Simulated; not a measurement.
# Mn10Pr2, PBE +U: a self-consistent calculation at fixed positions

Program: an electronic-structure code (development build), plane waves with its own PAW datasets. The cell is a known structure type with other elements put in, at an estimated volume. It was generated, and needn't be a real material.

## Input

Lengths are in Å, energies in eV and positions fractional. Keys for the starting density, mixing and convergence are left out.

```yaml
crystal:
  lattice:
    - [5.29319621, 0.0, 4.36090907]
    - [-2.64659861, 4.58404455, 0.0]
    - [5.29319621, 0.0, -4.36090907]
  atoms:
    - { symbol: Mn, position: [0.0, 0.0, 0.5], spin: 4.5 }
    - { symbol: Mn, position: [0.5, 0.0, 0.0], spin: 4.5 }
    - { symbol: Mn, position: [0.0, 0.5, 0.5], spin: 4.5 }
    - { symbol: Mn, position: [0.5, 0.5, 0.0], spin: 4.5 }
    - { symbol: Mn, position: [0.25, 0.5, 0.75], spin: 4.5 }
    - { symbol: Mn, position: [0.75, 0.5, 0.25], spin: 4.5 }
    - { symbol: Mn, position: [0.16665, 0.6667, 0.16665], spin: 4.5 }
    - { symbol: Mn, position: [0.66665, 0.6667, 0.66665], spin: 4.5 }
    - { symbol: Mn, position: [0.3333, 0.3333, 0.3333], spin: 4.5 }
    - { symbol: Mn, position: [0.8333, 0.3333, 0.8333], spin: 4.5 }
    - { symbol: Pr, position: [0.0, 0.0, 0.0], spin: 2.0 }
    - { symbol: Pr, position: [0.5, 0.0, 0.5], spin: 2.0 }
kpoints:
  mp_grid: { grid: [3, 4, 3], shift: [0.0, 0.0, 0.0] }
magnetization:
  spin_polarized: true
scf:
  occupations: { method: fermi_dirac }
hamiltonian:
  pseudopotentials: { kind: paw }
  xc: pbe
  hubbard:
    projectors: all-electron-ortho-atomic
    sites: [{ species: Mn, l: d, u_eff: 6.89 }]
basis:
  ecutwfc: 420
```

## Result

- Free energy: -52828.9303 eV per cell, -4402.4109 eV per atom (its zero depends on the PAW datasets)
- Energy extrapolated to zero smearing: -52828.6685 eV per cell
- Valence electrons: 176
- k-points at the start of the run: 19 (the crystal's symmetry wasn't imposed)
- Spin: collinear
- Total spin moment of the cell: about 3.9 μB

Electrons near each atom are the smooth valence density's integral over a sphere (radii in Å: Mn 1.40, Pr 1.40). The spheres may overlap, only waves up to 11 Å⁻¹ are summed, and the values aren't ionic charges. The spin moments are the program's own, from other spheres that don't overlap.

| Atom | Electrons | Spin moment, μB |
|---|---|---|
| Mn 1 | 14.31 | -4.43 |
| Mn 2 | 14.31 | -4.44 |
| Mn 3 | 14.31 | -4.43 |
| Mn 4 | 14.31 | -4.44 |
| Mn 5 | 14.32 | 4.39 |
| Mn 6 | 14.32 | 4.39 |
| Mn 7 | 14.32 | 4.35 |
| Mn 8 | 14.32 | 4.35 |
| Mn 9 | 14.32 | 4.35 |
| Mn 10 | 14.32 | 4.35 |
| Pr 11 | 10.58 | -2.16 |
| Pr 12 | 10.58 | -2.16 |

Long-wave Fourier components of the smooth valence density, as its integral over the cell times exp(-iG·r), in electrons:

| h k l | d, Å | Re | Im |
|---|---|---|---|
| 0 1 0 | 4.584 | -32.4 | 0.00 |
| 1 -1 1 | 4.584 | -32.4 | -0.01 |
| 1 0 1 | 4.584 | -32.3 | -0.01 |
| 1 0 -1 | 4.361 | -7.59 | 0.00 |
| 1 1 -1 | 3.160 | 12.0 | 0.00 |
| 1 -1 -1 | 3.160 | 12.0 | 0.00 |
| 0 1 -2 | 3.160 | 12.0 | 0.01 |
| 2 -1 0 | 3.160 | 12.0 | -0.01 |
| 0 0 2 | 3.160 | 12.0 | -0.01 |
| 2 0 0 | 3.160 | 12.0 | -0.01 |
| 1 0 -2 | 2.771 | 0.02 | 0.00 |
| 2 0 -1 | 2.771 | -0.02 | 0.00 |
| 1 -2 1 | 2.647 | 28.0 | 0.01 |
| 1 1 1 | 2.647 | 28.2 | 0.01 |

This state isn't known to be the ground state. An open f shell has many self-consistent states, and a run often ends in a higher one.
